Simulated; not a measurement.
# RbF3V, r2SCAN: a self-consistent calculation at fixed positions

Program: an electronic-structure code (development build), plane waves with its own PAW datasets. The cell is strained, with displaced atoms. It was generated, and needn't be a real material.

## Input

Lengths are in Å, energies in eV and positions fractional. Keys for the starting density, mixing and convergence are left out.

```yaml
crystal:
  lattice:
    - [4.051884, 0.001152, -0.053849]
    - [0.001152, 4.177206, -0.031083]
    - [-0.053849, -0.031083, 4.095433]
  atoms:
    - { symbol: Rb, position: [0.009942, 0.996684, 0.970257] }
    - { symbol: F, position: [0.533254, 0.48135, 0.033308] }
    - { symbol: F, position: [0.015481, 0.504232, 0.564858] }
    - { symbol: F, position: [0.501382, 0.018724, 0.519781] }
    - { symbol: V, position: [0.484413, 0.473044, 0.499883] }
kpoints:
  mp_grid: { grid: [5, 4, 5], shift: [0.5, 0.0, 0.5] }
magnetization:
  spin_polarized: true
scf:
  occupations: { method: fermi_dirac }
hamiltonian:
  pseudopotentials: { kind: paw }
  xc: r2scan
basis:
  ecutwfc: 500
```

## Result

- Free energy: -8630.4541 eV per cell, -1726.0908 eV per atom (its zero depends on the PAW datasets)
- Energy extrapolated to zero smearing: -8630.4541 eV per cell
- Valence electrons: 43
- k-points at the start of the run: 51
- Spin: collinear
- Total spin moment of the cell: about 3.0 μB

Electrons near each atom are the smooth valence density's integral over a sphere (radii in Å: Rb 1.40, F 0.96, V 1.40). The spheres may overlap, only waves up to 11 Å⁻¹ are summed, and the values aren't ionic charges. The spin moments are the program's own, from other spheres that don't overlap.

| Atom | Electrons | Spin moment, μB |
|---|---|---|
| Rb 1 | 7.52 | 0.00 |
| F 2 | 6.79 | 0.04 |
| F 3 | 6.80 | 0.04 |
| F 4 | 6.79 | 0.04 |
| V 5 | 12.64 | 2.09 |

Long-wave Fourier components of the smooth valence density, as its integral over the cell times exp(-iG·r), in electrons:

| h k l | d, Å | Re | Im |
|---|---|---|---|
| 0 1 0 | 4.177 | -10.3 | -2.88 |
| 0 0 1 | 4.094 | -10.1 | 3.00 |
| 1 0 0 | 4.051 | -10.3 | -0.59 |
| 0 1 -1 | 2.946 | 6.63 | 0.97 |
| 1 0 -1 | 2.918 | 6.91 | -1.23 |
| 1 1 0 | 2.908 | 6.55 | 2.89 |
| 1 -1 0 | 2.908 | 6.53 | -2.88 |
| 0 1 1 | 2.902 | 6.25 | 1.75 |
| 1 0 1 | 2.842 | 7.62 | 5.38 |
| 1 1 -1 | 2.405 | 10.1 | -0.66 |
| 1 -1 -1 | 2.380 | 9.53 | 1.88 |
| 1 -1 1 | 2.361 | 8.77 | -3.88 |
| 1 1 1 | 2.339 | 9.09 | -6.40 |
| 0 2 0 | 2.088 | 20.3 | 1.88 |

This state isn't known to be the ground state.
